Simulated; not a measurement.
# Na2Rh2Rb3BiF12, PBE: a self-consistent calculation at fixed positions

Program: an electronic-structure code (development build), plane waves with its own PAW datasets. The cell is a crystal's, with a point defect. It was generated, and needn't be a real material.

## Input

Lengths are in Å, energies in eV and positions fractional. Keys for the starting density, mixing and convergence are left out.

```yaml
crystal:
  lattice:
    - [-4.230971, 8.439517, 4.23199]
    - [4.213508, -0.004005, 4.222536]
    - [4.210826, 4.210348, -0.001323]
  atoms:
    - { symbol: Na, position: [0.244958, 0.776405, 0.462204], spin: 0.0 }
    - { symbol: Na, position: [0.757022, 0.247679, 0.471753], spin: 0.0 }
    - { symbol: Rh, position: [0.005221, 0.00488, 0.987456], spin: 1.0 }
    - { symbol: Rh, position: [0.516236, 0.499606, 0.97251], spin: 1.0 }
    - { symbol: Rb, position: [0.134499, 0.364025, 0.262866], spin: 0.0 }
    - { symbol: Bi, position: [0.623282, 0.891459, 0.271535], spin: 0.0 }
    - { symbol: Rb, position: [0.388169, 0.188119, 0.726863], spin: 0.0 }
    - { symbol: Rb, position: [0.869704, 0.584858, 0.770155], spin: 0.0 }
    - { symbol: F, position: [0.396856, 0.624272, 0.245248], spin: 0.0 }
    - { symbol: F, position: [0.888754, 0.104917, 0.226951], spin: 0.0 }
    - { symbol: F, position: [0.114316, 0.867346, 0.223348], spin: 0.0 }
    - { symbol: F, position: [0.61223, 0.374725, 0.226359], spin: 0.0 }
    - { symbol: F, position: [0.098484, 0.881394, 0.773379], spin: 0.0 }
    - { symbol: F, position: [0.622071, 0.387624, 0.769288], spin: 0.0 }
    - { symbol: F, position: [0.383494, 0.640562, 0.757636], spin: 0.0 }
    - { symbol: F, position: [0.894686, 0.11231, 0.788489], spin: 0.0 }
    - { symbol: F, position: [0.117644, 0.349973, 0.759821], spin: 0.0 }
    - { symbol: F, position: [0.626239, 0.869508, 0.756364], spin: 0.0 }
    - { symbol: F, position: [0.399077, 0.120999, 0.245329], spin: 0.0 }
    - { symbol: F, position: [0.866072, 0.633576, 0.244492], spin: 0.0 }
kpoints:
  mp_grid: { grid: [2, 4, 4], shift: [0.0, 0.0, 0.0] }
magnetization:
  spin_polarized: true
scf:
  occupations: { method: fermi_dirac }
hamiltonian:
  pseudopotentials: { kind: paw }
  xc: pbe
basis:
  ecutwfc: 420
```

## Result

- Free energy: -47683.7202 eV per cell, -2384.1860 eV per atom (its zero depends on the PAW datasets)
- Energy extrapolated to zero smearing: -47683.6422 eV per cell
- Valence electrons: 178
- k-points at the start of the run: 20
- Spin: collinear
- Total spin moment of the cell: about 1.6 μB

Electrons near each atom are the smooth valence density's integral over a sphere (radii in Å: Na 1.40, Rh 1.40, Rb 1.40, Bi 1.40, F 0.96). The spheres may overlap, only waves up to 11 Å⁻¹ are summed, and the values aren't ionic charges. The spin moments are the program's own, from other spheres that don't overlap.

| Atom | Electrons | Spin moment, μB |
|---|---|---|
| Na 1 | 8.52 | 0.00 |
| Na 2 | 8.54 | 0.00 |
| Rh 3 | 17.48 | 0.01 |
| Rh 4 | 16.91 | 0.10 |
| Rb 5 | 7.47 | 0.00 |
| Bi 6 | 12.53 | 0.43 |
| Rb 7 | 7.49 | 0.00 |
| Rb 8 | 7.48 | 0.00 |
| F 9 | 6.68 | 0.02 |
| F 10 | 6.75 | 0.01 |
| F 11 | 6.76 | 0.00 |
| F 12 | 6.75 | 0.03 |
| F 13 | 6.79 | 0.00 |
| F 14 | 6.82 | 0.03 |
| F 15 | 6.69 | 0.02 |
| F 16 | 6.83 | 0.01 |
| F 17 | 6.73 | 0.00 |
| F 18 | 6.68 | 0.04 |
| F 19 | 6.69 | 0.02 |
| F 20 | 6.68 | 0.01 |

Long-wave Fourier components of the smooth valence density, as its integral over the cell times exp(-iG·r), in electrons:

| h k l | d, Å | Re | Im |
|---|---|---|---|
| 1 0 0 | 9.760 | -4.45 | 7.28 |
| 0 1 0 | 5.092 | 4.72 | 0.74 |
| 1 0 1 | 5.082 | 6.09 | 6.54 |
| 0 1 1 | 5.081 | 4.56 | -9.36 |
| 2 0 0 | 4.880 | 23.1 | -8.69 |
| 1 -1 0 | 4.873 | 18.8 | 2.62 |
| 0 0 1 | 4.869 | 17.9 | -4.65 |
| 1 1 1 | 4.867 | 23.5 | 4.24 |
| 1 1 0 | 4.226 | 38.9 | -2.21 |
| 1 -1 -1 | 4.216 | 38.5 | -11.3 |
| 2 0 1 | 4.216 | 38.6 | 3.61 |
| 1 0 -1 | 3.874 | 1.02 | -1.45 |
| 2 -1 0 | 3.873 | -0.28 | -1.99 |
| 2 1 1 | 3.872 | -0.89 | 1.01 |

This state isn't known to be the ground state.
